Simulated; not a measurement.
# CoN3La2, PBEsol with spin-orbit coupling: a self-consistent calculation at fixed positions

Program: an electronic-structure code (development build), plane waves with its own PAW datasets. The cell is a known structure type with other elements put in, at an estimated volume. It was generated, and needn't be a real material.

## Input

Lengths are in Å, energies in eV and positions fractional. Keys for the starting density, mixing and convergence are left out.

```yaml
crystal:
  lattice:
    - [2.511981, 2.368711, 0.0]
    - [2.511981, -2.368711, 0.0]
    - [1.595738, 0.0, -11.156408]
  atoms:
    - { symbol: Co, position: [0.702, 0.702, 0.495], spin: 3, spin_axis: [0.14159, 0.0, -0.98993] }
    - { symbol: "N", position: [0.183, 0.183, 0.503] }
    - { symbol: "N", position: [0.837, 0.837, 0.323] }
    - { symbol: La, position: [0.312, 0.312, 0.273] }
    - { symbol: La, position: [0.182, 0.182, 0.719] }
    - { symbol: "N", position: [0.718, 0.718, 0.662] }
kpoints:
  mp_grid: { grid: [5, 5, 2], shift: [0.5, 0.5, 0.0] }
magnetization:
  noncollinear: true
  spin_orbit: true
scf:
  occupations: { method: gaussian, width: 0.1669 }
hamiltonian:
  pseudopotentials: { kind: paw_fr }
  xc: pbesol
basis:
  ecutwfc: 420
```

## Result

- Free energy: -18563.1656 eV per cell, -3093.8609 eV per atom (its zero depends on the PAW datasets)
- Energy extrapolated to zero smearing: -18563.1317 eV per cell
- Valence electrons: 54
- k-points at the start of the run: 30
- Spin: spinor wavefunctions
- Total spin moment of the cell: about (0.0, 0.0, -1.9) μB

Electrons near each atom are the smooth valence density's integral over a sphere (radii in Å: Co 1.39, N 1.02, La 1.40). The spheres may overlap, only waves up to 11 Å⁻¹ are summed, and the values aren't ionic charges. The spin moments are the program's own, under a smooth weight round each atom that overlaps its neighbours', so an atom can show some of a neighbour's spin and they needn't add up to the total.

| Atom | Electrons | Spin moment (x, y, z), μB |
|---|---|---|
| Co 1 | 16.60 | -0.03, 0.00, -1.59 |
| N 2 | 4.50 | 0.00, 0.00, -0.05 |
| N 3 | 4.82 | 0.00, 0.00, -0.17 |
| La 4 | 8.37 | 0.00, 0.00, -0.02 |
| La 5 | 8.38 | 0.00, 0.00, -0.02 |
| N 6 | 4.81 | -0.01, 0.00, -0.21 |

Long-wave Fourier components of the smooth valence density, as its integral over the cell times exp(-iG·r), in electrons:

| h k l | d, Å | Re | Im |
|---|---|---|---|
| 0 0 1 | 11.156 | -29.7 | -0.74 |
| 0 0 2 | 5.578 | 0.10 | -0.41 |
| 0 0 3 | 3.719 | -3.94 | 0.51 |
| 0 1 0 | 3.430 | -0.99 | 7.16 |
| 1 0 0 | 3.430 | -0.99 | 7.16 |
| 0 1 1 | 3.373 | 1.90 | -9.49 |
| 1 0 1 | 3.373 | 1.90 | -9.49 |
| 0 1 -1 | 3.192 | 1.68 | -12.1 |
| 1 0 -1 | 3.192 | 1.68 | -12.1 |
| 0 1 2 | 3.058 | -3.73 | 13.3 |
| 1 0 2 | 3.058 | -3.73 | 13.3 |
| 0 1 -2 | 2.802 | -2.64 | 10.9 |
| 1 0 -2 | 2.802 | -2.64 | 10.9 |
| 0 0 4 | 2.789 | 18.1 | 1.34 |

This state isn't known to be the ground state.
